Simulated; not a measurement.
# Mg2Pb2Li4, a composed functional: a self-consistent calculation at fixed positions

Program: an electronic-structure code (development build), plane waves with its own PAW datasets. The cell is strained, with displaced atoms. It was generated, and needn't be a real material.

## Input

Lengths are in Å, energies in eV and positions fractional. Keys for the starting density, mixing and convergence are left out.

```yaml
crystal:
  lattice:
    - [-3.409477, 6.607615, 3.367243]
    - [3.307933, 0.003954, 3.25779]
    - [3.359191, 3.302316, -0.047303]
  atoms:
    - { symbol: Mg, position: [0.9915, 0.02355, 0.995423] }
    - { symbol: Mg, position: [0.505267, 0.493991, 0.999776] }
    - { symbol: Pb, position: [0.248222, 0.739526, 0.532243] }
    - { symbol: Pb, position: [0.76065, 0.241423, 0.504267] }
    - { symbol: Li, position: [0.133753, 0.396054, 0.223033] }
    - { symbol: Li, position: [0.631245, 0.873339, 0.251276] }
    - { symbol: Li, position: [0.364748, 0.116096, 0.767792] }
    - { symbol: Li, position: [0.856552, 0.62001, 0.744652] }
kpoints:
  mp_grid: { grid: [3, 5, 5], shift: [0.5, 0.5, 0.5] }
magnetization:
  spin_polarized: false
scf:
  occupations: { method: fermi_dirac }
  lower_state_search: "off"
hamiltonian:
  pseudopotentials: { kind: paw }
  xc:
    exchange: { pbe: { weight: 1.0, kappa: 0.761, mu: 0.2768 } }
    correlation: lda
basis:
  ecutwfc: 420
```

## Result

- Free energy: -28912.4139 eV per cell, -3614.0517 eV per atom (its zero depends on the PAW datasets)
- Energy extrapolated to zero smearing: -28912.3833 eV per cell
- Valence electrons: 60
- k-points at the start of the run: 38
- Spin: not polarised

Electrons near each atom are the smooth valence density's integral over a sphere (radii in Å: Mg 1.40, Pb 1.40, Li 1.40). The spheres may overlap, only waves up to 11 Å⁻¹ are summed, and the values aren't ionic charges.

| Atom | Electrons |
|---|---|
| Mg 1 | 8.89 |
| Mg 2 | 8.89 |
| Pb 3 | 12.22 |
| Pb 4 | 12.24 |
| Li 5 | 2.80 |
| Li 6 | 2.77 |
| Li 7 | 2.76 |
| Li 8 | 2.83 |

Long-wave Fourier components of the smooth valence density, as the integral over the cell of the density times exp(-iG·r), in electrons:

| h k l | d, Å | Re | Im |
|---|---|---|---|
| 1 0 0 | 7.757 | 0.84 | 0.83 |
| 0 1 1 | 4.005 | -1.50 | -1.42 |
| 1 0 1 | 3.998 | 0.88 | 0.20 |
| 0 1 0 | 3.959 | -0.37 | -1.20 |
| 2 0 0 | 3.878 | -4.46 | 1.32 |
| 0 0 1 | 3.873 | -2.54 | 2.43 |
| 1 1 1 | 3.801 | -2.48 | 1.11 |
| 1 -1 0 | 3.795 | -3.03 | 2.65 |
| 1 -1 -1 | 3.358 | 23.6 | 1.12 |
| 1 1 0 | 3.308 | 23.6 | -0.24 |
| 2 0 1 | 3.302 | 23.3 | -2.80 |
| 1 0 -1 | 3.101 | -1.85 | -0.20 |
| 2 -1 0 | 3.038 | -1.29 | 3.02 |
| 2 1 1 | 3.024 | 0.30 | 0.45 |

This state isn't known to be the ground state.
